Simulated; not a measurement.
# In2Ca4Al2, a composed functional: a self-consistent calculation at fixed positions

Program: an electronic-structure code (development build), plane waves with its own PAW datasets. The cell is a known structure type with other elements put in, at an estimated volume, with no exact symmetry. It was generated, and needn't be a real material.

## Input

Lengths are in Å, energies in eV and positions fractional. Keys for the starting density, mixing and convergence are left out.

```yaml
crystal:
  lattice:
    - [3.71620545, 0.02163697, 0.06947258]
    - [1.79621652, -10.42419411, 0.18591367]
    - [-0.09773705, 0.07436182, -5.12453146]
  atoms:
    - { symbol: In, position: [0.021117, 0.92185, 0.744502] }
    - { symbol: In, position: [0.97425, 0.087632, 0.243192] }
    - { symbol: Ca, position: [0.219017, 0.561766, 0.739923] }
    - { symbol: Ca, position: [0.761145, 0.434612, 0.244487] }
    - { symbol: Al, position: [0.812711, 0.395422, 0.761624] }
    - { symbol: Al, position: [0.200822, 0.598709, 0.250964] }
    - { symbol: Ca, position: [0.386008, 0.239393, 0.750497] }
    - { symbol: Ca, position: [0.627177, 0.758231, 0.249197] }
kpoints:
  mp_grid: { grid: [5, 2, 4], shift: [0.0, 0.0, 0.0] }
magnetization:
  spin_polarized: false
scf:
  occupations: { method: fermi_dirac }
  lower_state_search: "off"
hamiltonian:
  pseudopotentials: { kind: paw }
  xc: { exchange: r2scan, correlation: pbesol }
basis:
  ecutwfc: 500
```

## Result

- Free energy: -19619.2973 eV per cell, -2452.4122 eV per atom (its zero depends on the PAW datasets)
- Energy extrapolated to zero smearing: -19619.2015 eV per cell
- Valence electrons: 72
- k-points at the start of the run: 22
- Spin: not polarised

Electrons near each atom are the smooth valence density's integral over a sphere (radii in Å: In 1.40, Ca 1.40, Al 1.40). The spheres may overlap, only waves up to 11 Å⁻¹ are summed, and the values aren't ionic charges.

| Atom | Electrons |
|---|---|
| In 1 | 11.35 |
| In 2 | 11.35 |
| Ca 3 | 8.87 |
| Ca 4 | 8.89 |
| Al 5 | 2.54 |
| Al 6 | 2.54 |
| Ca 7 | 8.66 |
| Ca 8 | 8.63 |

Long-wave Fourier components of the smooth valence density, as its integral over the cell times exp(-iG·r), in electrons:

| h k l | d, Å | Re | Im |
|---|---|---|---|
| 0 1 0 | 10.431 | 0.81 | -0.91 |
| 0 2 0 | 5.216 | 7.27 | -0.58 |
| 0 0 1 | 5.120 | 0.05 | -0.01 |
| 0 1 -1 | 4.651 | -0.84 | -1.17 |
| 0 1 1 | 4.544 | 1.12 | -0.35 |
| 0 2 -1 | 3.708 | 6.39 | -1.09 |
| 1 0 0 | 3.664 | 10.7 | 0.71 |
| 1 1 0 | 3.649 | 11.1 | 0.30 |
| 0 2 1 | 3.601 | -6.52 | 1.00 |
| 0 3 0 | 3.477 | -6.06 | -0.17 |
| 1 -1 0 | 3.293 | 13.1 | -0.01 |
| 1 2 0 | 3.259 | 9.15 | -1.26 |
| 1 1 -1 | 3.033 | 23.2 | -0.33 |
| 1 0 -1 | 3.027 | -20.2 | 0.24 |

This state isn't known to be the ground state.
